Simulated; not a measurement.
# Sc2H4, Hartree-Fock: a self-consistent calculation at fixed positions

Program: an electronic-structure code (development build), plane waves with its own PAW datasets. The cell is strained, with displaced atoms. It was generated, and needn't be a real material.

## Input

Lengths are in Å, energies in eV and positions fractional. Keys for the starting density, mixing and convergence are left out.

```yaml
crystal:
  lattice:
    - [-2.263453, 0.053191, 2.330438]
    - [2.332693, -0.063109, 2.399678]
    - [-0.1163, 4.889219, -0.009917]
  atoms:
    - { symbol: Sc, position: [0.994614, 0.990669, 0.014296] }
    - { symbol: Sc, position: [0.48842, 0.514847, 0.495872] }
    - { symbol: H, position: [0.979679, 0.509285, 0.257932] }
    - { symbol: H, position: [0.454557, 0.058528, 0.761529] }
    - { symbol: H, position: [0.985817, 0.50498, 0.757585] }
    - { symbol: H, position: [0.48853, 0.024825, 0.26503] }
kpoints:
  mp_grid: { grid: [4, 4, 2], shift: [0, 0, 0] }
magnetization:
  spin_polarized: false
scf:
  occupations: { method: methfessel_paxton, width: 0.2854 }
hamiltonian:
  pseudopotentials: { kind: paw }
  xc: hf
basis:
  ecutwfc: 420
```

## Result

The hybrid ran on the mesh above. Its free energy and density were then corrected to a 6×5×4 mesh, by adding the change that a PBE run showed between the two meshes.

- Free energy: -4293.7560 eV per cell, -715.6260 eV per atom (its zero depends on the PAW datasets)
- Valence electrons: 26
- k-points at the start of the run: 20
- Spin: not polarised

Electrons near each atom are the smooth valence density's integral over a sphere (radii in Å: Sc 1.40, H 0.66). The spheres may overlap, only waves up to 11 Å⁻¹ are summed, and the values aren't ionic charges.

| Atom | Electrons |
|---|---|
| Sc 1 | 9.47 |
| Sc 2 | 9.48 |
| H 3 | 0.78 |
| H 4 | 0.76 |
| H 5 | 0.76 |
| H 6 | 0.78 |

Long-wave Fourier components of the smooth valence density, as its integral over the cell times exp(-iG·r), in electrons:

| h k l | d, Å | Re | Im |
|---|---|---|---|
| 0 0 1 | 4.885 | -0.06 | -0.99 |
| 0 1 0 | 3.344 | -0.04 | 0.69 |
| 1 0 0 | 3.246 | 0.04 | -0.37 |
| 0 1 -1 | 2.809 | 11.3 | 0.20 |
| 1 0 1 | 2.745 | 11.5 | 0.26 |
| 0 1 1 | 2.712 | 11.3 | -0.59 |
| 1 0 -1 | 2.664 | 10.7 | 0.89 |
| 0 0 2 | 2.442 | 7.46 | -0.29 |
| 1 1 0 | 2.364 | 7.26 | 0.38 |
| 1 -1 0 | 2.295 | 7.13 | -0.06 |
| 1 1 -1 | 2.131 | -0.05 | 0.99 |
| 1 -1 1 | 2.118 | 0.27 | -1.25 |
| 1 -1 -1 | 2.039 | -0.13 | -0.40 |
| 0 1 -2 | 2.009 | -0.06 | 1.65 |

This state isn't known to be the ground state.
